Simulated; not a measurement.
# Pb2Ni3S2, revPBE: a self-consistent calculation at fixed positions

Program: an electronic-structure code (development build), plane waves with its own PAW datasets. The cell is strained, with displaced atoms. It was generated, and needn't be a real material.

## Input

Lengths are in Å, energies in eV and positions fractional. Keys for the starting density, mixing and convergence are left out.

```yaml
crystal:
  lattice:
    - [2.827006, -1.555438, -4.380924]
    - [0.0629, 3.35943, -4.430279]
    - [2.738499, 1.57697, 4.319112]
  atoms:
    - { symbol: Pb, position: [0.001266, 0.005536, 0.99916] }
    - { symbol: Pb, position: [0.502202, 0.491296, 0.496753] }
    - { symbol: Ni, position: [0.503769, 0.997592, 0.492545] }
    - { symbol: Ni, position: [0.00046, 0.497681, 0.49766] }
    - { symbol: Ni, position: [0.99501, 0.002393, 0.503707] }
    - { symbol: S, position: [0.285694, 0.283881, 0.858854] }
    - { symbol: S, position: [0.71949, 0.712043, 0.142412] }
kpoints:
  mp_grid: { grid: [4, 4, 4], shift: [0.5, 0.0, 0.5] }
magnetization:
  spin_polarized: false
scf:
  occupations: { method: fermi_dirac }
  lower_state_search: "off"
hamiltonian:
  pseudopotentials: { kind: paw }
  xc: revpbe
total_charge: 2
basis:
  ecutwfc: 420
```

## Result

- Free energy: -43200.6282 eV per cell, -6171.5183 eV per atom (its zero depends on the PAW datasets)
- Energy extrapolated to zero smearing: -43200.5358 eV per cell
- Valence electrons: 92
- k-points at the start of the run: 32
- Spin: not polarised

Electrons near each atom are the smooth valence density's integral over a sphere (radii in Å: Pb 1.40, Ni 1.38, S 1.32). The spheres may overlap, only waves up to 11 Å⁻¹ are summed, and the values aren't ionic charges.

| Atom | Electrons |
|---|---|
| Pb 1 | 11.82 |
| Pb 2 | 11.87 |
| Ni 3 | 17.60 |
| Ni 4 | 17.62 |
| Ni 5 | 17.58 |
| S 6 | 5.20 |
| S 7 | 5.24 |

Long-wave Fourier components of the smooth valence density, as its integral over the cell times exp(-iG·r), in electrons:

| h k l | d, Å | Re | Im |
|---|---|---|---|
| 0 1 0 | 4.661 | 13.9 | -1.19 |
| 1 0 0 | 4.537 | 14.0 | 0.91 |
| 0 0 1 | 4.504 | -41.9 | -0.77 |
| 1 1 -1 | 4.374 | 13.6 | -2.22 |
| 1 1 0 | 3.974 | -3.02 | 0.21 |
| 0 1 -1 | 3.884 | -2.96 | 0.19 |
| 1 0 -1 | 3.876 | -2.92 | -1.99 |
| 0 1 1 | 2.836 | 3.69 | 0.44 |
| 1 -1 0 | 2.818 | 5.26 | 0.94 |
| 1 0 1 | 2.782 | 3.46 | 0.00 |
| 1 2 -1 | 2.773 | 4.95 | -1.01 |
| 2 1 -1 | 2.718 | 4.71 | -0.37 |
| 1 1 -2 | 2.675 | 2.80 | 2.04 |
| 1 2 0 | 2.425 | 14.1 | -0.73 |

This state isn't known to be the ground state.
